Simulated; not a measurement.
# K2F6Co2, PBE: a self-consistent calculation at fixed positions

Program: an electronic-structure code (development build), plane waves with its own PAW datasets. The cell is a known structure type with other elements put in, at an estimated volume. It was generated, and needn't be a real material.

## Input

Lengths are in Å, energies in eV and positions fractional. Keys for the starting density, mixing and convergence are left out.

```yaml
crystal:
  lattice:
    - [-2.897529, 2.897529, 3.877835]
    - [2.897529, -2.897529, 3.877835]
    - [2.897529, 2.897529, -3.877835]
  atoms:
    - { symbol: K, position: [0.0, 0.0, 0.0] }
    - { symbol: K, position: [0.5, 0.5, 0.0] }
    - { symbol: F, position: [0.72768, 0.22768, 0.95536] }
    - { symbol: F, position: [0.22768, 0.27232, 0.5] }
    - { symbol: F, position: [0.27232, 0.77232, 0.04464] }
    - { symbol: F, position: [0.77232, 0.72768, 0.5] }
    - { symbol: Co, position: [0.5, 0.0, 0.5] }
    - { symbol: Co, position: [0.0, 0.5, 0.5] }
    - { symbol: F, position: [0.75, 0.25, 0.5] }
    - { symbol: F, position: [0.25, 0.75, 0.5] }
kpoints:
  mp_grid: { grid: [4, 4, 5], shift: [0.5, 0.5, 0.0] }
magnetization:
  spin_polarized: false
scf:
  occupations: { method: fermi_dirac }
  lower_state_search: "off"
hamiltonian:
  pseudopotentials: { kind: paw }
  xc: pbe
basis:
  ecutwfc: 420
```

## Result

- Free energy: -18173.8165 eV per cell, -1817.3816 eV per atom (its zero depends on the PAW datasets)
- Energy extrapolated to zero smearing: -18173.6570 eV per cell
- Valence electrons: 94
- k-points at the start of the run: 26
- Spin: not polarised

Electrons near each atom are the smooth valence density's integral over a sphere (radii in Å: K 1.40, F 0.96, Co 1.39). The spheres may overlap, only waves up to 11 Å⁻¹ are summed, and the values aren't ionic charges.

| Atom | Electrons |
|---|---|
| K 1 | 8.61 |
| K 2 | 8.61 |
| F 3 | 6.82 |
| F 4 | 6.82 |
| F 5 | 6.82 |
| F 6 | 6.82 |
| Co 7 | 17.11 |
| Co 8 | 17.11 |
| F 9 | 6.71 |
| F 10 | 6.71 |

Long-wave Fourier components of the smooth valence density, as the integral over the cell of the density times exp(-iG·r), in electrons:

| h k l | d, Å | Re | Im |
|---|---|---|---|
| 0 0 1 | 4.098 | -28.2 | 0.00 |
| 1 -1 0 | 4.098 | -28.2 | 0.00 |
| 1 1 -1 | 3.878 | 52.4 | 0.00 |
| 1 -1 1 | 2.897 | 24.3 | 0.00 |
| 1 -1 -1 | 2.897 | 24.3 | 0.00 |
| 1 1 0 | 2.817 | -4.27 | 0.00 |
| 0 2 -1 | 2.817 | -4.27 | 0.00 |
| 1 1 -2 | 2.817 | -4.27 | 0.00 |
| 2 0 -1 | 2.817 | -4.27 | 0.00 |
| 0 1 -2 | 2.458 | -5.31 | 0.00 |
| 1 0 1 | 2.458 | -5.31 | 0.00 |
| 1 -2 1 | 2.458 | 5.31 | 0.00 |
| 0 1 1 | 2.458 | 5.31 | 0.00 |
| 1 0 -2 | 2.458 | 5.31 | 0.00 |

This state isn't known to be the ground state. Spin polarisation was switched off, and a magnetic state may lie much lower.
